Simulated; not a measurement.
# O4Na4Cu4, PBE +U: a self-consistent calculation at fixed positions

Program: an electronic-structure code (development build), plane waves with its own PAW datasets. The cell is strained, with displaced atoms. It was generated, and needn't be a real material. It carries a charge of +2 e.

## Input

Lengths are in Å, energies in eV and positions fractional. Keys for the starting density, mixing and convergence are left out.

```yaml
crystal:
  lattice:
    - [-0.104248, -0.071794, 4.734655]
    - [4.547565, -4.639843, 2.336511]
    - [4.51318, 4.50121, -2.534485]
  atoms:
    - { symbol: O, position: [0.966777, 0.287635, 0.298229], spin: 0.0 }
    - { symbol: O, position: [0.300497, 0.703792, 0.294853], spin: 0.0 }
    - { symbol: O, position: [0.986795, 0.707691, 0.723396], spin: 0.0 }
    - { symbol: O, position: [0.672541, 0.299751, 0.721818], spin: 0.0 }
    - { symbol: Na, position: [0.212876, 0.327077, 0.675591], spin: 0.0 }
    - { symbol: Na, position: [0.491992, 0.313205, 0.335846], spin: 0.0 }
    - { symbol: Na, position: [0.809242, 0.670639, 0.319792], spin: 0.0 }
    - { symbol: Na, position: [0.495402, 0.677424, 0.66617], spin: 0.0 }
    - { symbol: Cu, position: [0.176863, 0.96182, 0.310757], spin: 1.0 }
    - { symbol: Cu, position: [0.157657, 0.713161, 0.009178], spin: 1.0 }
    - { symbol: Cu, position: [0.827427, 0.031979, 0.721778], spin: 1.0 }
    - { symbol: Cu, position: [0.865505, 0.280034, 0.991591], spin: 1.0 }
kpoints:
  mp_grid: { grid: [4, 3, 3], shift: [0.5, 0.5, 0.5] }
magnetization:
  spin_polarized: true
scf:
  occupations: { method: methfessel_paxton, width: 0.2162 }
hamiltonian:
  pseudopotentials: { kind: paw }
  xc: pbe
  hubbard:
    projectors: all-electron-ortho-atomic
    sites: [{ species: Cu, l: d, u: 2.62, j: 0.92 }]
total_charge: 2
basis:
  ecutwfc: 420
```

## Result

- Free energy: -34724.9509 eV per cell, -2893.7459 eV per atom (its zero depends on the PAW datasets)
- Energy extrapolated to zero smearing: -34724.9546 eV per cell
- Valence electrons: 134
- k-points at the start of the run: 18
- Spin: collinear
- Total spin moment of the cell: about 2.1 μB

Electrons near each atom are the smooth valence density's integral over a sphere (radii in Å: O 0.95, Na 1.40, Cu 1.40). The spheres may overlap, only waves up to 11 Å⁻¹ are summed, and the values aren't ionic charges. The spin moments are the program's own, from other spheres that don't overlap.

| Atom | Electrons | Spin moment, μB |
|---|---|---|
| O 1 | 5.50 | 0.21 |
| O 2 | 5.71 | 0.18 |
| O 3 | 5.54 | 0.21 |
| O 4 | 5.74 | 0.17 |
| Na 5 | 8.45 | 0.00 |
| Na 6 | 8.27 | 0.00 |
| Na 7 | 8.28 | 0.00 |
| Na 8 | 8.30 | 0.00 |
| Cu 9 | 18.99 | 0.23 |
| Cu 10 | 19.09 | 0.30 |
| Cu 11 | 18.82 | 0.25 |
| Cu 12 | 19.06 | 0.31 |

Long-wave Fourier components of the smooth valence density, as the integral over the cell of the density times exp(-iG·r), in electrons:

| h k l | d, Å | Re | Im |
|---|---|---|---|
| 0 1 0 | 6.508 | 6.38 | 0.24 |
| 0 0 1 | 6.305 | 4.83 | 1.17 |
| 0 1 -1 | 4.531 | -16.7 | -1.00 |
| 0 1 1 | 4.525 | 0.66 | 0.02 |
| 1 0 -1 | 4.271 | 45.3 | 2.99 |
| 1 1 -1 | 4.248 | 41.2 | 1.49 |
| 1 0 0 | 4.140 | 30.3 | -1.36 |
| 1 1 0 | 4.117 | 41.6 | 0.80 |
| 0 2 0 | 3.254 | -32.9 | -0.81 |
| 0 0 2 | 3.153 | -26.5 | 6.79 |
| 1 -1 -1 | 3.139 | -0.04 | 1.68 |
| 1 0 -2 | 3.137 | 1.50 | -8.97 |
| 1 1 -2 | 3.129 | -7.38 | -8.82 |
| 1 2 -1 | 3.112 | -16.0 | 0.72 |

This state isn't known to be the ground state.
